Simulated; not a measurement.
# Nd2Ni2Ga10, r2SCAN: a self-consistent calculation at fixed positions

Program: an electronic-structure code (development build), plane waves with its own PAW datasets. The cell is a known structure type with other elements put in, at an estimated volume. It was generated, and needn't be a real material.

## Input

Lengths are in Å, energies in eV and positions fractional. Keys for the starting density, mixing and convergence are left out.

```yaml
crystal:
  lattice:
    - [4.545253, 0.0, 0.0]
    - [2.272627, -5.064164, 0.0]
    - [0.0, 0.0, -13.986503]
  atoms:
    - { symbol: Nd, position: [0.60948, 0.78104, 0.75] }
    - { symbol: Nd, position: [0.39052, 0.21896, 0.25] }
    - { symbol: Ni, position: [0.3254, 0.3492, 0.75] }
    - { symbol: Ni, position: [0.6746, 0.6508, 0.25] }
    - { symbol: Ga, position: [0.9031, 0.1938, 0.8586] }
    - { symbol: Ga, position: [0.0969, 0.8062, 0.3586] }
    - { symbol: Ga, position: [0.0969, 0.8062, 0.1414] }
    - { symbol: Ga, position: [0.9031, 0.1938, 0.6414] }
    - { symbol: Ga, position: [0.2067, 0.5866, 0.92338] }
    - { symbol: Ga, position: [0.7933, 0.4134, 0.42338] }
    - { symbol: Ga, position: [0.7933, 0.4134, 0.07662] }
    - { symbol: Ga, position: [0.2067, 0.5866, 0.57662] }
    - { symbol: Ga, position: [0.5, 0.0, 0.0] }
    - { symbol: Ga, position: [0.5, 0.0, 0.5] }
kpoints:
  mp_grid: { grid: [4, 4, 2], shift: [0.0, 0.0, 0.5] }
magnetization:
  spin_polarized: false
scf:
  occupations: { method: fermi_dirac }
  lower_state_search: standard
hamiltonian:
  pseudopotentials: { kind: paw }
  xc: r2scan
basis:
  ecutwfc: 500
```

## Result

- Free energy: -64278.3383 eV per cell, -4591.3099 eV per atom (its zero depends on the PAW datasets)
- Energy extrapolated to zero smearing: -64277.8665 eV per cell
- Valence electrons: 194
- k-points at the start of the run: 7
- Spin: not polarised

Electrons near each atom are the smooth valence density's integral over a sphere (radii in Å: Nd 1.40, Ni 1.38, Ga 1.40). The spheres may overlap, only waves up to 11 Å⁻¹ are summed, and the values aren't ionic charges.

| Atom | Electrons |
|---|---|
| Nd 1 | 11.42 |
| Nd 2 | 11.42 |
| Ni 3 | 17.37 |
| Ni 4 | 17.37 |
| Ga 5 | 11.76 |
| Ga 6 | 11.76 |
| Ga 7 | 11.76 |
| Ga 8 | 11.76 |
| Ga 9 | 11.73 |
| Ga 10 | 11.73 |
| Ga 11 | 11.73 |
| Ga 12 | 11.73 |
| Ga 13 | 11.68 |
| Ga 14 | 11.68 |

Long-wave Fourier components of the smooth valence density, as its integral over the cell times exp(-iG·r), in electrons:

| h k l | d, Å | Re | Im |
|---|---|---|---|
| 0 0 2 | 6.993 | -16.1 | 0.00 |
| 0 1 0 | 5.064 | -15.4 | 0.00 |
| 0 1 1 | 4.762 | 28.2 | 0.00 |
| 0 1 -1 | 4.762 | -28.2 | 0.00 |
| 1 0 0 | 4.147 | -3.11 | 0.00 |
| 1 1 0 | 4.147 | -3.11 | 0.00 |
| 0 1 2 | 4.102 | 12.1 | 0.00 |
| 0 1 -2 | 4.102 | 12.1 | 0.00 |
| 1 0 1 | 3.976 | 16.2 | 0.00 |
| 1 0 -1 | 3.976 | -16.2 | 0.00 |
| 1 1 1 | 3.976 | -16.2 | 0.00 |
| 1 1 -1 | 3.976 | 16.2 | 0.00 |
| 1 0 2 | 3.567 | 5.24 | 0.00 |
| 1 0 -2 | 3.567 | 5.24 | 0.00 |

This state isn't known to be the ground state.
